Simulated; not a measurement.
# Cu4Rb4O4, a composed functional: a self-consistent calculation at fixed positions

Program: an electronic-structure code (development build), plane waves with its own PAW datasets. The cell matches entry 1536955 of the Crystallography Open Database, at 0.998 times its volume per atom.

## Input

Lengths are in Å, energies in eV and positions fractional. Keys for the starting density, mixing and convergence are left out.

```yaml
crystal:
  lattice:
    - [0.0, 0.0, 5.807122]
    - [4.766496, -4.766496, 2.903561]
    - [4.766496, 4.766496, -2.903561]
  atoms:
    - { symbol: Cu, position: [0.1354, 0.0, 0.2708] }
    - { symbol: Cu, position: [0.1354, 0.7292, 0.0] }
    - { symbol: Cu, position: [0.8646, 0.0, 0.7292] }
    - { symbol: Cu, position: [0.8646, 0.2708, 0.0] }
    - { symbol: Rb, position: [0.1923, 0.3077, 0.6923] }
    - { symbol: Rb, position: [0.5, 0.3077, 0.3077] }
    - { symbol: Rb, position: [0.8077, 0.6923, 0.3077] }
    - { symbol: Rb, position: [0.5, 0.6923, 0.6923] }
    - { symbol: O, position: [0.0, 0.2697, 0.2697] }
    - { symbol: O, position: [0.2697, 0.7303, 0.2697] }
    - { symbol: O, position: [0.0, 0.7303, 0.7303] }
    - { symbol: O, position: [0.7303, 0.2697, 0.7303] }
kpoints:
  mp_grid: { grid: [4, 3, 3], shift: [0.5, 0.0, 0.0] }
magnetization:
  spin_polarized: false
scf:
  occupations: { method: cold, width: 0.0922 }
  lower_state_search: "off"
hamiltonian:
  pseudopotentials: { kind: paw }
  xc: { exchange: r2scan, correlation: pbesol }
basis:
  ecutwfc: 500
```

## Result

- Free energy: -41964.3758 eV per cell, -3497.0313 eV per atom (its zero depends on the PAW datasets)
- Energy extrapolated to zero smearing: -41964.3758 eV per cell
- Valence electrons: 136
- k-points at the start of the run: 12
- Spin: not polarised

Electrons near each atom are the smooth valence density's integral over a sphere (radii in Å: Cu 1.40, Rb 1.40, O 0.95). The spheres may overlap, only waves up to 11 Å⁻¹ are summed, and the values aren't ionic charges.

| Atom | Electrons |
|---|---|
| Cu 1 | 19.22 |
| Cu 2 | 19.22 |
| Cu 3 | 19.22 |
| Cu 4 | 19.22 |
| Rb 5 | 7.47 |
| Rb 6 | 7.47 |
| Rb 7 | 7.47 |
| Rb 8 | 7.47 |
| O 9 | 5.71 |
| O 10 | 5.71 |
| O 11 | 5.71 |
| O 12 | 5.71 |

Long-wave Fourier components of the smooth valence density, as the integral over the cell of the density times exp(-iG·r), in electrons:

| h k l | d, Å | Re | Im |
|---|---|---|---|
| 0 0 1 | 6.741 | 17.6 | 0.00 |
| 0 1 0 | 6.741 | 17.6 | 0.00 |
| 1 0 0 | 4.959 | 46.5 | 0.00 |
| 1 0 -1 | 4.959 | 46.5 | 0.00 |
| 1 1 0 | 4.959 | 46.5 | 0.00 |
| 1 1 -1 | 4.959 | 46.5 | 0.00 |
| 0 1 1 | 4.766 | -5.37 | 0.00 |
| 0 1 -1 | 4.766 | -5.37 | 0.00 |
| 1 0 1 | 3.437 | -5.25 | 0.00 |
| 1 0 -2 | 3.437 | -5.25 | 0.00 |
| 1 1 1 | 3.437 | -5.25 | 0.00 |
| 1 1 -2 | 3.437 | -5.25 | 0.00 |
| 1 2 0 | 3.437 | -5.25 | 0.00 |
| 1 2 -1 | 3.437 | -5.25 | 0.00 |

This state isn't known to be the ground state.
